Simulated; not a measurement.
# TlAgCs2Br6, a composed functional: a self-consistent calculation at fixed positions

Program: an electronic-structure code (development build), plane waves with its own PAW datasets. The cell is a known structure type with other elements put in, at an estimated volume. It was generated, and needn't be a real material.

## Input

Lengths are in Å, energies in eV and positions fractional. Keys for the starting density, mixing and convergence are left out.

```yaml
crystal:
  lattice:
    - [0.0, 5.692749, 5.692749]
    - [5.692749, 0.0, 5.692749]
    - [5.692749, 5.692749, 0.0]
  atoms:
    - { symbol: Tl, position: [0.0, 0.0, 0.0] }
    - { symbol: Ag, position: [0.5, 0.5, 0.5] }
    - { symbol: Cs, position: [0.25, 0.25, 0.25] }
    - { symbol: Cs, position: [0.75, 0.75, 0.75] }
    - { symbol: Br, position: [0.25055, 0.74945, 0.25055] }
    - { symbol: Br, position: [0.25055, 0.74945, 0.74945] }
    - { symbol: Br, position: [0.74945, 0.25055, 0.74945] }
    - { symbol: Br, position: [0.74945, 0.25055, 0.25055] }
    - { symbol: Br, position: [0.25055, 0.25055, 0.74945] }
    - { symbol: Br, position: [0.74945, 0.74945, 0.25055] }
kpoints:
  mp_grid: { grid: [3, 3, 3], shift: [0.0, 0.0, 0.0] }
magnetization:
  spin_polarized: false
scf:
  occupations: { method: fermi_dirac }
  lower_state_search: "off"
hamiltonian:
  pseudopotentials: { kind: paw }
  xc: { exchange: r2scan, correlation: pbesol }
basis:
  ecutwfc: 500
```

## Result

- Free energy: -47284.5962 eV per cell, -4728.4596 eV per atom (its zero depends on the PAW datasets)
- Energy extrapolated to zero smearing: -47284.5823 eV per cell
- Valence electrons: 92
- k-points at the start of the run: 4
- Spin: not polarised

Electrons near each atom are the smooth valence density's integral over a sphere (radii in Å: Tl 1.40, Ag 1.40, Cs 1.40, Br 1.40). The spheres may overlap, only waves up to 11 Å⁻¹ are summed, and the values aren't ionic charges.

| Atom | Electrons |
|---|---|
| Tl 1 | 11.04 |
| Ag 2 | 17.82 |
| Cs 3 | 6.67 |
| Cs 4 | 6.67 |
| Br 5 | 6.08 |
| Br 6 | 6.08 |
| Br 7 | 6.08 |
| Br 8 | 6.08 |
| Br 9 | 6.08 |
| Br 10 | 6.08 |

Long-wave Fourier components of the smooth valence density, as its integral over the cell times exp(-iG·r), in electrons:

| h k l | d, Å | Re | Im |
|---|---|---|---|
| 0 0 1 | 6.573 | -6.31 | 0.00 |
| 0 1 0 | 6.573 | -6.31 | 0.00 |
| 1 0 0 | 6.573 | -6.31 | 0.00 |
| 1 1 1 | 6.573 | -6.31 | 0.00 |
| 0 1 1 | 5.693 | 25.6 | 0.00 |
| 1 0 1 | 5.693 | 25.6 | 0.00 |
| 1 1 0 | 5.693 | 25.6 | 0.00 |
| 0 1 -1 | 4.025 | 24.1 | 0.00 |
| 1 0 -1 | 4.025 | 24.1 | 0.00 |
| 1 1 2 | 4.025 | 24.1 | 0.00 |
| 1 2 1 | 4.025 | 24.1 | 0.00 |
| 1 -1 0 | 4.025 | 24.1 | 0.00 |
| 2 1 1 | 4.025 | 24.1 | 0.00 |
| 0 1 2 | 3.433 | -5.96 | 0.00 |

This state isn't known to be the ground state.
